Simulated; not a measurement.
# GdB6, a composed functional: a self-consistent calculation at fixed positions

Program: an electronic-structure code (development build), plane waves with its own PAW datasets. The cell is a slab in vacuum. It was generated, and needn't be a real material.

## Input

Lengths are in Å, energies in eV and positions fractional. Keys for the starting density, mixing and convergence are left out.

```yaml
crystal:
  lattice:
    - [4.184645, 0.0, 0.0]
    - [0.058024, 4.198041, 0.0]
    - [0.0, 0.0, 16.499928]
  atoms:
    - { symbol: Gd, position: [0.954373, 0.963017, 0.090322] }
    - { symbol: B, position: [0.466102, 0.153714, 0.212948] }
    - { symbol: B, position: [0.464278, 0.53243, 0.134508] }
    - { symbol: B, position: [0.466657, 0.821135, 0.210955] }
    - { symbol: B, position: [0.473909, 0.499305, 0.030981] }
    - { symbol: B, position: [0.217098, 0.514545, 0.238124] }
    - { symbol: B, position: [0.818921, 0.532966, 0.211555] }
kpoints:
  mp_grid: { grid: [4, 4, 1], shift: [0.0, 0.0, 0.0] }
magnetization:
  spin_polarized: false
scf:
  occupations: { method: fermi_dirac }
  lower_state_search: standard
hamiltonian:
  pseudopotentials: { kind: paw }
  xc: { exchange: r2scan, correlation: pbesol }
basis:
  ecutwfc: 500
```

## Result

- Free energy: -10286.9362 eV per cell, -1469.5623 eV per atom (its zero depends on the PAW datasets)
- Energy extrapolated to zero smearing: -10286.8700 eV per cell
- Valence electrons: 36
- k-points at the start of the run: 10
- Spin: not polarised

Electrons near each atom are the smooth valence density's integral over a sphere (radii in Å: Gd 1.40, B 1.15). The spheres may overlap, only waves up to 11 Å⁻¹ are summed, and the values aren't ionic charges.

| Atom | Electrons |
|---|---|
| Gd 1 | 15.72 |
| B 2 | 3.18 |
| B 3 | 3.12 |
| B 4 | 3.66 |
| B 5 | 2.42 |
| B 6 | 2.96 |
| B 7 | 2.73 |

Long-wave Fourier components of the smooth valence density, as its integral over the cell times exp(-iG·r), in electrons:

| h k l | d, Å | Re | Im |
|---|---|---|---|
| 0 0 1 | 16.500 | 21.9 | -23.6 |
| 0 0 2 | 8.250 | -0.81 | -22.6 |
| 0 0 3 | 5.500 | -7.22 | -9.55 |
| 0 1 0 | 4.198 | 6.93 | 4.23 |
| 1 0 0 | 4.184 | 5.79 | 1.88 |
| 0 0 4 | 4.125 | -3.80 | -5.30 |
| 0 1 1 | 4.068 | 9.88 | -0.39 |
| 0 1 -1 | 4.068 | 4.42 | 6.21 |
| 1 0 1 | 4.056 | 6.97 | 0.25 |
| 1 0 -1 | 4.056 | 5.96 | 4.86 |
| 0 1 2 | 3.741 | 8.33 | -7.84 |
| 0 1 -2 | 3.741 | 1.69 | 8.67 |
| 1 0 2 | 3.732 | 8.35 | -4.71 |
| 1 0 -2 | 3.732 | 2.83 | 9.36 |

This state isn't known to be the ground state.
